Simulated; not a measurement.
# TbTl, PBE: a self-consistent calculation at fixed positions

Program: an electronic-structure code (development build), plane waves with its own PAW datasets. The cell is a known structure type with other elements put in, at an estimated volume. It was generated, and needn't be a real material.

## Input

Lengths are in Å, energies in eV and positions fractional. Keys for the starting density, mixing and convergence are left out.

```yaml
crystal:
  lattice:
    - [0.0, 3.10066, 3.10066]
    - [3.10066, 0.0, 3.10066]
    - [3.10066, 3.10066, 0.0]
  atoms:
    - { symbol: Tb, position: [0.0, 0.0, 0.0] }
    - { symbol: Tl, position: [0.5, 0.5, 0.5] }
kpoints:
  mp_grid: { grid: [5, 5, 5], shift: [0.0, 0.0, 0.0] }
magnetization:
  spin_polarized: false
scf:
  occupations: { method: fermi_dirac }
  lower_state_search: "off"
hamiltonian:
  pseudopotentials: { kind: paw }
  xc: pbe
basis:
  ecutwfc: 420
```

## Result

- Free energy: -21383.0718 eV per cell, -10691.5359 eV per atom (its zero depends on the PAW datasets)
- Energy extrapolated to zero smearing: -21382.6442 eV per cell
- Valence electrons: 32
- k-points at the start of the run: 10
- Spin: not polarised

Electrons near each atom are the smooth valence density's integral over a sphere (radii in Å: Tb 1.40, Tl 1.40). The spheres may overlap, only waves up to 11 Å⁻¹ are summed, and the values aren't ionic charges.

| Atom | Electrons |
|---|---|
| Tb 1 | 16.86 |
| Tl 2 | 11.46 |

Long-wave Fourier components of the smooth valence density, as its integral over the cell times exp(-iG·r), in electrons:

| h k l | d, Å | Re | Im |
|---|---|---|---|
| 0 0 1 | 3.580 | 4.93 | 0.00 |
| 0 1 0 | 3.580 | 4.93 | 0.00 |
| 1 0 0 | 3.580 | 4.93 | 0.00 |
| 1 1 1 | 3.580 | 4.93 | 0.00 |
| 0 1 1 | 3.101 | 19.0 | 0.00 |
| 1 0 1 | 3.101 | 19.0 | 0.00 |
| 1 1 0 | 3.101 | 19.0 | 0.00 |
| 1 2 1 | 2.192 | 13.2 | 0.00 |
| 2 1 1 | 2.192 | 13.2 | 0.00 |
| 0 1 -1 | 2.192 | 13.2 | 0.00 |
| 1 0 -1 | 2.192 | 13.2 | 0.00 |
| 1 1 2 | 2.192 | 13.2 | 0.00 |
| 1 -1 0 | 2.192 | 13.2 | 0.00 |
| 0 1 2 | 1.870 | 3.82 | 0.00 |

This state isn't known to be the ground state.
